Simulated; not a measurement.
# Rh2Ga2O6, r2SCAN +U: a self-consistent calculation at fixed positions

Program: an electronic-structure code (development build), plane waves with its own PAW datasets. The cell is a known structure type with other elements put in, at an estimated volume. It was generated, and needn't be a real material.

## Input

Lengths are in Å, energies in eV and positions fractional. Keys for the starting density, mixing and convergence are left out.

```yaml
crystal:
  lattice:
    - [5.088523, 0.0, 0.0]
    - [-2.544262, 4.406791, 0.0]
    - [-2.544262, 1.468927, 5.419508]
  atoms:
    - { symbol: Rh, position: [0.0, 0.0, 0.0] }
    - { symbol: Rh, position: [0.5, 0.5, 0.5] }
    - { symbol: Ga, position: [0.25, 0.75, 0.75] }
    - { symbol: Ga, position: [0.75, 0.25, 0.25] }
    - { symbol: O, position: [0.9701, 0.4701, 0.75] }
    - { symbol: O, position: [0.5299, 0.75, 0.75] }
    - { symbol: O, position: [0.25, 0.0299, 0.75] }
    - { symbol: O, position: [0.0299, 0.5299, 0.25] }
    - { symbol: O, position: [0.4701, 0.25, 0.25] }
    - { symbol: O, position: [0.75, 0.9701, 0.25] }
kpoints:
  mp_grid: { grid: [4, 4, 4], shift: [0.0, 0.0, 0.5] }
magnetization:
  spin_polarized: false
scf:
  occupations: { method: gaussian, width: 0.0105 }
  lower_state_search: "off"
hamiltonian:
  pseudopotentials: { kind: paw }
  xc: r2scan
  hubbard:
    projectors: all-electron-ortho-atomic
    sites: [{ species: Rh, l: d, u_eff: 0.8 }]
basis:
  ecutwfc: 500
```

## Result

- Free energy: -23796.3580 eV per cell, -2379.6358 eV per atom (its zero depends on the PAW datasets)
- Energy extrapolated to zero smearing: -23796.3580 eV per cell
- Valence electrons: 96
- k-points at the start of the run: 10
- Spin: not polarised

Electrons near each atom are the smooth valence density's integral over a sphere (radii in Å: Rh 1.40, Ga 1.40, O 0.95). The spheres may overlap, only waves up to 11 Å⁻¹ are summed, and the values aren't ionic charges.

| Atom | Electrons |
|---|---|
| Rh 1 | 15.68 |
| Rh 2 | 15.68 |
| Ga 3 | 18.19 |
| Ga 4 | 18.19 |
| O 5 | 6.04 |
| O 6 | 6.04 |
| O 7 | 6.04 |
| O 8 | 6.04 |
| O 9 | 6.04 |
| O 10 | 6.04 |

Eigenvalues of the Hubbard occupation matrices (for one spin):

- Rh 1 4d: 0.40 0.40 0.99 0.99 0.99
- Rh 2 4d: 0.40 0.40 0.99 0.99 0.99

Long-wave Fourier components of the smooth valence density, as its integral over the cell times exp(-iG·r), in electrons:

| h k l | d, Å | Re | Im |
|---|---|---|---|
| 0 1 1 | 3.874 | -1.52 | 0.00 |
| 1 0 -1 | 3.874 | -1.52 | 0.00 |
| 1 -1 0 | 3.874 | -1.52 | 0.00 |
| 0 1 -1 | 2.988 | 44.5 | 0.00 |
| 1 0 1 | 2.988 | 44.5 | 0.00 |
| 1 -1 -2 | 2.988 | 44.5 | 0.00 |
| 0 0 2 | 2.710 | -23.0 | 0.00 |
| 1 1 0 | 2.544 | 24.0 | 0.00 |
| 1 -2 -1 | 2.544 | 24.0 | 0.00 |
| 2 -1 -1 | 2.544 | 24.0 | 0.00 |
| 1 1 -1 | 2.303 | -16.9 | 0.00 |
| 1 -2 0 | 2.303 | 16.9 | 0.00 |
| 1 -2 -2 | 2.303 | -16.9 | 0.00 |
| 2 -1 0 | 2.303 | -16.9 | 0.00 |

This state isn't known to be the ground state.
